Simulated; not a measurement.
# MoCl2, PBE: a self-consistent calculation at fixed positions

Program: an electronic-structure code (development build), plane waves with its own PAW datasets. The system is an isolated atom, molecule or cluster in a periodic box.

## Input

Lengths are in Å, energies in eV and positions fractional. Keys for the starting density, mixing and convergence are left out.

```yaml
crystal:
  lattice:
    - [14.48237, 0.0, 0.0]
    - [0.0, 14.752684, 0.0]
    - [0.0, 0.0, 11.325732]
  atoms:
    - { symbol: Mo, position: [0.504441814, 0.500381093, 0.504980513] }
    - { symbol: Cl, position: [0.387122964, 0.619970313, 0.495019487] }
    - { symbol: Cl, position: [0.612877036, 0.380029687, 0.497124647] }
kpoints:
  mp_grid: { grid: [1, 1, 1], shift: [0.0, 0.0, 0.0] }
magnetization:
  spin_polarized: false
scf:
  occupations: { method: fermi_dirac, width: 0.0214 }
  lower_state_search: "off"
hamiltonian:
  pseudopotentials: { kind: paw }
  xc: pbe
basis:
  ecutwfc: 420
```

## Result

- Free energy: -7111.3279 eV per cell, -2370.4426 eV per atom (its zero depends on the PAW datasets)
- Energy extrapolated to zero smearing: -7111.2872 eV per cell
- Valence electrons: 28
- k-points at the start of the run: 1
- Spin: not polarised

Electrons near each atom are the smooth valence density's integral over a sphere (radii in Å: Mo 1.40, Cl 1.28). The spheres may overlap, only waves up to 11 Å⁻¹ are summed, and the values aren't ionic charges.

| Atom | Electrons |
|---|---|
| Mo 1 | 12.11 |
| Cl 2 | 6.12 |
| Cl 3 | 6.14 |

Long-wave Fourier components of the smooth valence density, as its integral over the cell times exp(-iG·r), in electrons:

| h k l | d, Å | Re | Im |
|---|---|---|---|
| 0 1 0 | 14.753 | -23.4 | 0.05 |
| 1 0 0 | 14.482 | -23.8 | 0.35 |
| 0 0 1 | 11.326 | -26.6 | 0.07 |
| 1 1 0 | 10.335 | 26.3 | -0.39 |
| 1 -1 0 | 10.335 | 14.4 | -0.30 |
| 0 1 1 | 8.984 | 22.3 | -0.20 |
| 0 1 -1 | 8.984 | 22.2 | 0.11 |
| 1 0 1 | 8.922 | 22.5 | -0.48 |
| 1 0 -1 | 8.922 | 22.7 | -0.19 |
| 1 1 1 | 7.634 | -25.0 | 0.44 |
| 1 1 -1 | 7.634 | -25.0 | 0.30 |
| 1 -1 1 | 7.634 | -13.6 | 0.64 |
| 1 -1 -1 | 7.634 | -13.8 | -0.05 |
| 0 2 0 | 7.376 | 13.1 | -0.08 |

This state isn't known to be the ground state.
